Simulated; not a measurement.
# Rb2S4, PBE: a self-consistent calculation at fixed positions

Program: an electronic-structure code (development build), plane waves with its own PAW datasets. The cell is a known structure type with other elements put in, at an estimated volume. It was generated, and needn't be a real material.

## Input

Lengths are in Å, energies in eV and positions fractional. Keys for the starting density, mixing and convergence are left out.

```yaml
crystal:
  lattice:
    - [0.0, 4.210491, 4.210491]
    - [4.210491, 0.0, 4.210491]
    - [4.210491, 4.210491, 0.0]
  atoms:
    - { symbol: Rb, position: [0.0, 0.0, 0.0] }
    - { symbol: Rb, position: [0.25, 0.25, 0.25] }
    - { symbol: S, position: [0.625, 0.625, 0.625] }
    - { symbol: S, position: [0.125, 0.625, 0.625] }
    - { symbol: S, position: [0.625, 0.625, 0.125] }
    - { symbol: S, position: [0.625, 0.125, 0.625] }
kpoints:
  mp_grid: { grid: [4, 4, 4], shift: [0.0, 0.0, 0.0] }
magnetization:
  spin_polarized: false
scf:
  occupations: { method: cold, width: 0.0715 }
  lower_state_search: "off"
hamiltonian:
  pseudopotentials: { kind: paw }
  xc: pbe
basis:
  ecutwfc: 420
```

## Result

- Free energy: -10143.2737 eV per cell, -1690.5456 eV per atom (its zero depends on the PAW datasets)
- Energy extrapolated to zero smearing: -10143.2716 eV per cell
- Valence electrons: 42
- k-points at the start of the run: 8
- Spin: not polarised

Electrons near each atom are the smooth valence density's integral over a sphere (radii in Å: Rb 1.40, S 1.32). The spheres may overlap, only waves up to 11 Å⁻¹ are summed, and the values aren't ionic charges.

| Atom | Electrons |
|---|---|
| Rb 1 | 7.48 |
| Rb 2 | 7.48 |
| S 3 | 4.95 |
| S 4 | 4.95 |
| S 5 | 4.95 |
| S 6 | 4.95 |

Long-wave Fourier components of the smooth valence density, as its integral over the cell times exp(-iG·r), in electrons:

| h k l | d, Å | Re | Im |
|---|---|---|---|
| 0 0 1 | 4.862 | 0.20 | -0.20 |
| 0 1 0 | 4.862 | 0.20 | -0.20 |
| 1 0 0 | 4.862 | 0.20 | -0.20 |
| 1 1 1 | 4.862 | 0.20 | 0.20 |
| 0 1 -1 | 2.977 | 7.97 | 0.00 |
| 1 0 -1 | 2.977 | 7.97 | 0.00 |
| 1 1 2 | 2.977 | 7.97 | 0.00 |
| 1 2 1 | 2.977 | 7.97 | 0.00 |
| 1 -1 0 | 2.977 | 7.97 | 0.00 |
| 2 1 1 | 2.977 | 7.97 | 0.00 |
| 0 1 2 | 2.539 | 5.85 | 5.85 |
| 0 2 1 | 2.539 | 5.85 | 5.85 |
| 1 0 2 | 2.539 | 5.85 | 5.85 |
| 1 2 2 | 2.539 | 5.85 | -5.85 |

This state isn't known to be the ground state.
